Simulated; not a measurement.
# OsNa2O6H4, a composed functional: a self-consistent calculation at fixed positions

Program: an electronic-structure code (development build), plane waves with its own PAW datasets. The cell is a known structure type with other elements put in, at an estimated volume. It was generated, and needn't be a real material.

## Input

Lengths are in Å, energies in eV and positions fractional. Keys for the starting density, mixing and convergence are left out.

```yaml
crystal:
  lattice:
    - [0.0, 5.149405, 0.0]
    - [5.149405, 0.0, 0.0]
    - [2.574703, 2.574703, -4.3408]
  atoms:
    - { symbol: Os, position: [0.5, 0.5, 0.0] }
    - { symbol: Na, position: [0.25, 0.75, 0.5] }
    - { symbol: Na, position: [0.75, 0.25, 0.5] }
    - { symbol: O, position: [0.3147, 0.3147, 0.3706] }
    - { symbol: O, position: [0.6853, 0.6853, 0.6294] }
    - { symbol: O, position: [0.752, 0.752, 0.0] }
    - { symbol: O, position: [0.752, 0.248, 0.0] }
    - { symbol: O, position: [0.248, 0.248, 0.0] }
    - { symbol: O, position: [0.248, 0.752, 0.0] }
    - { symbol: H, position: [0.874797, 0.874797, 0.0] }
    - { symbol: H, position: [0.874797, 0.125203, 0.0] }
    - { symbol: H, position: [0.125203, 0.125203, 0.0] }
    - { symbol: H, position: [0.125203, 0.874797, 0.0] }
kpoints:
  mp_grid: { grid: [4, 4, 4], shift: [0.0, 0.0, 0.5] }
magnetization:
  spin_polarized: false
scf:
  occupations: { method: fermi_dirac }
  lower_state_search: "off"
hamiltonian:
  pseudopotentials: { kind: paw }
  xc: { exchange: r2scan, correlation: pbe }
basis:
  ecutwfc: 500
```

## Result

- Free energy: -17840.1075 eV per cell, -1372.3160 eV per atom (its zero depends on the PAW datasets)
- Energy extrapolated to zero smearing: -17840.0811 eV per cell
- Valence electrons: 74
- k-points at the start of the run: 11
- Spin: not polarised

Electrons near each atom are the smooth valence density's integral over a sphere (radii in Å: Os 1.40, Na 1.40, O 0.95, H 0.66). The spheres may overlap, only waves up to 11 Å⁻¹ are summed, and the values aren't ionic charges.

| Atom | Electrons |
|---|---|
| Os 1 | 18.17 |
| Na 2 | 8.18 |
| Na 3 | 8.18 |
| O 4 | 6.04 |
| O 5 | 6.04 |
| O 6 | 6.13 |
| O 7 | 6.13 |
| O 8 | 6.13 |
| O 9 | 6.13 |
| H 10 | 1.30 |
| H 11 | 1.30 |
| H 12 | 1.30 |
| H 13 | 1.30 |

Long-wave Fourier components of the smooth valence density, as its integral over the cell times exp(-iG·r), in electrons:

| h k l | d, Å | Re | Im |
|---|---|---|---|
| 1 0 1 | 4.429 | -13.7 | 0.00 |
| 0 1 1 | 4.429 | -13.7 | 0.00 |
| 0 1 0 | 4.429 | -13.7 | 0.00 |
| 1 0 0 | 4.429 | -13.7 | 0.00 |
| 0 0 1 | 4.341 | 13.6 | 0.00 |
| 1 1 1 | 3.641 | 7.07 | 0.00 |
| 1 -1 0 | 3.641 | 7.07 | 0.00 |
| 1 1 2 | 2.790 | 15.9 | 0.00 |
| 1 -1 1 | 2.790 | 15.9 | 0.00 |
| 1 1 0 | 2.790 | 15.9 | 0.00 |
| 1 -1 -1 | 2.790 | 15.9 | 0.00 |
| 0 2 1 | 2.575 | 11.5 | 0.00 |
| 2 0 1 | 2.575 | 11.5 | 0.00 |
| 1 0 2 | 2.523 | 1.57 | 0.00 |

This state isn't known to be the ground state.
